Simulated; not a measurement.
# PbOYb3, r2SCAN: a self-consistent calculation at fixed positions

Program: an electronic-structure code (development build), plane waves with its own PAW datasets. The cell matches entry 1535983 of the Crystallography Open Database, at 1.039 times its volume per atom.

## Input

Lengths are in Å, energies in eV and positions fractional. Keys for the starting density, mixing and convergence are left out.

```yaml
crystal:
  lattice:
    - [4.92168, 0.0, 0.0]
    - [0.0, 4.92168, 0.0]
    - [0.0, 0.0, 4.92168]
  atoms:
    - { symbol: Pb, position: [0.0, 0.0, 0.0] }
    - { symbol: O, position: [0.5, 0.5, 0.5] }
    - { symbol: Yb, position: [0.0, 0.5, 0.5] }
    - { symbol: Yb, position: [0.5, 0.0, 0.5] }
    - { symbol: Yb, position: [0.5, 0.5, 0.0] }
kpoints:
  mp_grid: { grid: [4, 4, 4], shift: [0.5, 0.5, 0.5] }
magnetization:
  spin_polarized: false
scf:
  occupations: { method: fermi_dirac, width: 0.0594 }
  lower_state_search: standard
hamiltonian:
  pseudopotentials: { kind: paw }
  xc: r2scan
basis:
  ecutwfc: 500
```

## Result

- Free energy: -53912.8061 eV per cell, -10782.5612 eV per atom (its zero depends on the PAW datasets)
- Energy extrapolated to zero smearing: -53912.8010 eV per cell
- Valence electrons: 92
- k-points at the start of the run: 4
- Spin: not polarised

Electrons near each atom are the smooth valence density's integral over a sphere (radii in Å: Pb 1.40, O 0.95, Yb 1.40). The spheres may overlap, only waves up to 11 Å⁻¹ are summed, and the values aren't ionic charges.

| Atom | Electrons |
|---|---|
| Pb 1 | 12.15 |
| O 2 | 5.68 |
| Yb 3 | 22.08 |
| Yb 4 | 22.08 |
| Yb 5 | 22.08 |

Long-wave Fourier components of the smooth valence density, as its integral over the cell times exp(-iG·r), in electrons:

| h k l | d, Å | Re | Im |
|---|---|---|---|
| 0 0 1 | 4.922 | -14.8 | 0.00 |
| 0 1 0 | 4.922 | -14.8 | 0.00 |
| 1 0 0 | 4.922 | -14.8 | 0.00 |
| 0 1 1 | 3.480 | -4.24 | 0.00 |
| 0 1 -1 | 3.480 | -4.24 | 0.00 |
| 1 0 1 | 3.480 | -4.24 | 0.00 |
| 1 0 -1 | 3.480 | -4.24 | 0.00 |
| 1 1 0 | 3.480 | -4.24 | 0.00 |
| 1 -1 0 | 3.480 | -4.24 | 0.00 |
| 1 1 1 | 2.841 | 50.5 | 0.00 |
| 1 1 -1 | 2.841 | 50.5 | 0.00 |
| 1 -1 1 | 2.841 | 50.5 | 0.00 |
| 1 -1 -1 | 2.841 | 50.5 | 0.00 |
| 0 0 2 | 2.461 | 53.2 | 0.00 |

This state isn't known to be the ground state.
